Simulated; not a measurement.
# Sn2Lu2S2, PBE: a self-consistent calculation at fixed positions

Program: an electronic-structure code (development build), plane waves with its own PAW datasets. The cell is a known structure type with other elements put in, then strained and with its atoms displaced. It was generated, and needn't be a real material.

## Input

Lengths are in Å, energies in eV and positions fractional. Keys for the starting density, mixing and convergence are left out.

```yaml
crystal:
  lattice:
    - [4.696285, -0.000307, -0.000518]
    - [-2.348408, 4.066232, 0.000928]
    - [-0.000841, 0.001256, 7.630468]
  atoms:
    - { symbol: Sn, position: [0.346974, 0.665829, 0.286226] }
    - { symbol: Sn, position: [0.654352, 0.334034, 0.796035] }
    - { symbol: Lu, position: [0.990693, 0.003256, 0.997183] }
    - { symbol: Lu, position: [0.996779, 0.000774, 0.486621] }
    - { symbol: S, position: [0.343121, 0.672103, 0.692668] }
    - { symbol: S, position: [0.677118, 0.327254, 0.19638] }
kpoints:
  mp_grid: { grid: [5, 5, 3], shift: [0.0, 0.0, 0.5] }
magnetization:
  spin_polarized: false
scf:
  occupations: { method: fermi_dirac }
  lower_state_search: "off"
hamiltonian:
  pseudopotentials: { kind: paw }
  xc: pbe
basis:
  ecutwfc: 420
```

## Result

- Free energy: -43318.6233 eV per cell, -7219.7705 eV per atom (its zero depends on the PAW datasets)
- Energy extrapolated to zero smearing: -43318.5677 eV per cell
- Valence electrons: 90
- k-points at the start of the run: 38
- Spin: not polarised

Electrons near each atom are the smooth valence density's integral over a sphere (radii in Å: Sn 1.40, Lu 1.40, S 1.32). The spheres may overlap, only waves up to 11 Å⁻¹ are summed, and the values aren't ionic charges.

| Atom | Electrons |
|---|---|
| Sn 1 | 12.29 |
| Sn 2 | 12.27 |
| Lu 3 | 22.77 |
| Lu 4 | 22.75 |
| S 5 | 5.20 |
| S 6 | 5.22 |

Long-wave Fourier components of the smooth valence density, as its integral over the cell times exp(-iG·r), in electrons:

| h k l | d, Å | Re | Im |
|---|---|---|---|
| 0 0 1 | 7.630 | 0.72 | -1.78 |
| 1 -1 0 | 4.067 | 26.9 | 2.39 |
| 1 0 0 | 4.067 | 24.2 | 1.84 |
| 0 1 0 | 4.066 | 25.8 | -0.50 |
| 0 0 2 | 3.815 | 15.8 | 8.94 |
| 1 -1 -1 | 3.590 | -11.4 | -4.36 |
| 0 1 1 | 3.589 | 9.84 | -7.63 |
| 1 0 -1 | 3.589 | 9.26 | 8.07 |
| 1 0 1 | 3.589 | -9.44 | 5.19 |
| 1 -1 1 | 3.589 | 10.7 | -6.17 |
| 0 1 -1 | 3.588 | -10.2 | -5.29 |
| 1 -1 -2 | 2.783 | 39.0 | -0.48 |
| 0 1 2 | 2.783 | 41.5 | 0.13 |
| 1 0 -2 | 2.782 | 42.3 | 0.99 |

This state isn't known to be the ground state.
